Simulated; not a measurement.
# Li2S2Rb2, a composed functional: a self-consistent calculation at fixed positions

Program: an electronic-structure code (development build), plane waves with its own PAW datasets. The cell matches entry 7223669 of the Crystallography Open Database, at 1.005 times its volume per atom.

## Input

Lengths are in Å, energies in eV and positions fractional. Keys for the starting density, mixing and convergence are left out.

```yaml
crystal:
  lattice:
    - [4.431158, 0.0, 0.0]
    - [0.0, 4.431158, 0.0]
    - [0.0, 0.0, 7.266738]
  atoms:
    - { symbol: Li, position: [0.0, 0.0, 0.0] }
    - { symbol: Li, position: [0.5, 0.5, 0.0] }
    - { symbol: S, position: [0.0, 0.5, 0.1798] }
    - { symbol: S, position: [0.5, 0.0, 0.8202] }
    - { symbol: Rb, position: [0.0, 0.5, 0.6576] }
    - { symbol: Rb, position: [0.5, 0.0, 0.3424] }
kpoints:
  mp_grid: { grid: [4, 4, 3], shift: [0.0, 0.0, 0.0] }
magnetization:
  spin_polarized: false
scf:
  occupations: { method: fermi_dirac }
  lower_state_search: "off"
hamiltonian:
  pseudopotentials: { kind: paw }
  xc:
    exchange: { pbe: { weight: 1.0, kappa: 1.003, mu: 0.1816 } }
    correlation: pbe
basis:
  ecutwfc: 420
```

## Result

- Free energy: -8700.6363 eV per cell, -1450.1061 eV per atom (its zero depends on the PAW datasets)
- Energy extrapolated to zero smearing: -8700.6363 eV per cell
- Valence electrons: 36
- k-points at the start of the run: 12
- Spin: not polarised

Electrons near each atom are the smooth valence density's integral over a sphere (radii in Å: Li 1.40, S 1.32, Rb 1.40). The spheres may overlap, only waves up to 11 Å⁻¹ are summed, and the values aren't ionic charges.

| Atom | Electrons |
|---|---|
| Li 1 | 2.73 |
| Li 2 | 2.73 |
| S 3 | 5.31 |
| S 4 | 5.31 |
| Rb 5 | 7.49 |
| Rb 6 | 7.49 |

Long-wave Fourier components of the smooth valence density, as its integral over the cell times exp(-iG·r), in electrons:

| h k l | d, Å | Re | Im |
|---|---|---|---|
| 0 0 1 | 7.267 | 1.64 | 0.00 |
| 0 1 1 | 3.783 | 0.00 | -2.07 |
| 0 1 -1 | 3.783 | 0.00 | 2.07 |
| 1 0 1 | 3.783 | 0.00 | 2.07 |
| 1 0 -1 | 3.783 | 0.00 | -2.07 |
| 0 0 2 | 3.633 | -4.70 | 0.00 |
| 1 1 0 | 3.133 | -10.9 | 0.00 |
| 1 -1 0 | 3.133 | -10.9 | 0.00 |
| 1 1 1 | 2.877 | 5.92 | 0.00 |
| 1 1 -1 | 2.877 | 5.92 | 0.00 |
| 1 -1 1 | 2.877 | 5.92 | 0.00 |
| 1 -1 -1 | 2.877 | 5.92 | 0.00 |
| 0 1 2 | 2.810 | 0.00 | 10.6 |
| 0 1 -2 | 2.810 | 0.00 | -10.6 |

This state isn't known to be the ground state.
